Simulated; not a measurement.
# Ca5Au5Bi5, PBE: a self-consistent calculation at fixed positions

Program: an electronic-structure code (development build), plane waves with its own PAW datasets. The cell is a slab in vacuum. It was generated, and needn't be a real material.

## Input

Lengths are in Å, energies in eV and positions fractional. Keys for the starting density, mixing and convergence are left out.

```yaml
crystal:
  lattice:
    - [4.662215, 0.0, 0.0]
    - [-0.13143, 4.691981, 0.0]
    - [0.0, 0.0, 24.92163]
  atoms:
    - { symbol: Ca, position: [0.883301, 0.124137, 0.03322] }
    - { symbol: Ca, position: [0.392437, 0.647207, 0.165738] }
    - { symbol: Ca, position: [0.895793, 0.147031, 0.302311] }
    - { symbol: Ca, position: [0.407101, 0.666596, 0.434187] }
    - { symbol: Ca, position: [0.893309, 0.15823, 0.568664] }
    - { symbol: Au, position: [0.887943, 0.633016, 0.101303] }
    - { symbol: Au, position: [0.389603, 0.131397, 0.231859] }
    - { symbol: Au, position: [0.889509, 0.668069, 0.366833] }
    - { symbol: Au, position: [0.39832, 0.152307, 0.501388] }
    - { symbol: Au, position: [0.907774, 0.674915, 0.634953] }
    - { symbol: Bi, position: [0.384725, 0.631827, 0.035451] }
    - { symbol: Bi, position: [0.866899, 0.138741, 0.168945] }
    - { symbol: Bi, position: [0.387506, 0.642819, 0.304601] }
    - { symbol: Bi, position: [0.904473, 0.158036, 0.435282] }
    - { symbol: Bi, position: [0.398543, 0.670539, 0.571406] }
kpoints:
  mp_grid: { grid: [4, 4, 1], shift: [0.0, 0.0, 0.0] }
magnetization:
  spin_polarized: false
scf:
  occupations: { method: fermi_dirac }
  lower_state_search: "off"
hamiltonian:
  pseudopotentials: { kind: paw }
  xc: pbe
basis:
  ecutwfc: 420
```

## Result

- Free energy: -136820.8378 eV per cell, -9121.3892 eV per atom (its zero depends on the PAW datasets)
- Energy extrapolated to zero smearing: -136820.7731 eV per cell
- Valence electrons: 220
- k-points at the start of the run: 10
- Spin: not polarised

Electrons near each atom are the smooth valence density's integral over a sphere (radii in Å: Ca 1.40, Au 1.40, Bi 1.40). The spheres may overlap, only waves up to 11 Å⁻¹ are summed, and the values aren't ionic charges.

| Atom | Electrons |
|---|---|
| Ca 1 | 8.45 |
| Ca 2 | 8.64 |
| Ca 3 | 8.62 |
| Ca 4 | 8.62 |
| Ca 5 | 8.58 |
| Au 6 | 18.03 |
| Au 7 | 18.02 |
| Au 8 | 18.06 |
| Au 9 | 18.02 |
| Au 10 | 17.84 |
| Bi 11 | 12.97 |
| Bi 12 | 13.01 |
| Bi 13 | 13.00 |
| Bi 14 | 13.00 |
| Bi 15 | 12.96 |

Long-wave Fourier components of the smooth valence density, as the integral over the cell of the density times exp(-iG·r), in electrons:

| h k l | d, Å | Re | Im |
|---|---|---|---|
| 0 0 1 | 24.922 | -43.5 | -79.0 |
| 0 0 2 | 12.461 | 24.0 | -38.8 |
| 0 0 3 | 8.307 | 0.84 | -0.85 |
| 0 0 4 | 6.230 | -12.1 | -19.8 |
| 0 0 5 | 4.984 | 12.4 | -12.6 |
| 0 1 0 | 4.692 | -6.69 | 18.8 |
| 1 0 0 | 4.660 | 8.06 | 7.65 |
| 0 1 1 | 4.611 | -13.9 | -2.08 |
| 0 1 -1 | 4.611 | -1.05 | 7.61 |
| 1 0 1 | 4.581 | 1.86 | 8.21 |
| 1 0 -1 | 4.581 | 3.60 | -0.68 |
| 0 1 2 | 4.391 | 7.13 | 7.54 |
| 0 1 -2 | 4.391 | -14.0 | -5.67 |
| 1 0 2 | 4.365 | 4.26 | -6.72 |

This state isn't known to be the ground state.
